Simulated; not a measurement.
# Sb4Ag2Ce2, PBE: a self-consistent calculation at fixed positions

Program: an electronic-structure code (development build), plane waves with its own PAW datasets. The cell is strained, with displaced atoms. It was generated, and needn't be a real material.

## Input

Lengths are in Å, energies in eV and positions fractional. Keys for the starting density, mixing and convergence are left out.

```yaml
crystal:
  lattice:
    - [4.448949, 0.016332, 0.017317]
    - [0.016332, 4.419528, -0.022224]
    - [0.042546, -0.054602, 10.911109]
  atoms:
    - { symbol: Sb, position: [0.767823, 0.282116, 0.003584] }
    - { symbol: Sb, position: [0.225748, 0.777846, 0.997952] }
    - { symbol: Ag, position: [0.753221, 0.257125, 0.48728] }
    - { symbol: Ag, position: [0.259468, 0.788162, 0.49842] }
    - { symbol: Sb, position: [0.256591, 0.23335, 0.679343] }
    - { symbol: Sb, position: [0.750659, 0.753865, 0.324895] }
    - { symbol: Ce, position: [0.256507, 0.274544, 0.239146] }
    - { symbol: Ce, position: [0.724281, 0.729266, 0.772884] }
kpoints:
  mp_grid: { grid: [4, 4, 2], shift: [0.0, 0.5, 0.0] }
magnetization:
  spin_polarized: false
scf:
  occupations: { method: fermi_dirac }
  lower_state_search: "off"
hamiltonian:
  pseudopotentials: { kind: paw }
  xc: pbe
basis:
  ecutwfc: 420
```

## Result

- Free energy: -54275.3821 eV per cell, -6784.4228 eV per atom (its zero depends on the PAW datasets)
- Energy extrapolated to zero smearing: -54275.1472 eV per cell
- Valence electrons: 122
- k-points at the start of the run: 16
- Spin: not polarised

Electrons near each atom are the smooth valence density's integral over a sphere (radii in Å: Sb 1.40, Ag 1.40, Ce 1.40). The spheres may overlap, only waves up to 11 Å⁻¹ are summed, and the values aren't ionic charges.

| Atom | Electrons |
|---|---|
| Sb 1 | 13.10 |
| Sb 2 | 13.10 |
| Ag 3 | 18.03 |
| Ag 4 | 18.03 |
| Sb 5 | 13.16 |
| Sb 6 | 13.20 |
| Ce 7 | 9.28 |
| Ce 8 | 9.29 |

Long-wave Fourier components of the smooth valence density, as its integral over the cell times exp(-iG·r), in electrons:

| h k l | d, Å | Re | Im |
|---|---|---|---|
| 0 0 1 | 10.910 | -18.3 | -1.70 |
| 0 0 2 | 5.455 | 25.8 | 4.42 |
| 1 0 0 | 4.449 | 0.46 | 0.00 |
| 0 1 0 | 4.419 | 2.06 | -0.29 |
| 1 0 1 | 4.131 | 11.2 | -0.97 |
| 0 1 -1 | 4.111 | -8.84 | -0.39 |
| 1 0 -1 | 4.108 | -4.23 | 1.64 |
| 0 1 1 | 4.082 | 0.83 | 1.73 |
| 0 0 3 | 3.637 | 8.60 | -4.48 |
| 1 0 2 | 3.461 | -15.9 | 0.70 |
| 0 1 -2 | 3.451 | 19.9 | 1.01 |
| 1 0 -2 | 3.434 | 22.6 | 0.41 |
| 0 1 2 | 3.417 | -13.4 | -0.22 |
| 1 1 0 | 3.147 | 15.7 | -8.57 |

This state isn't known to be the ground state.
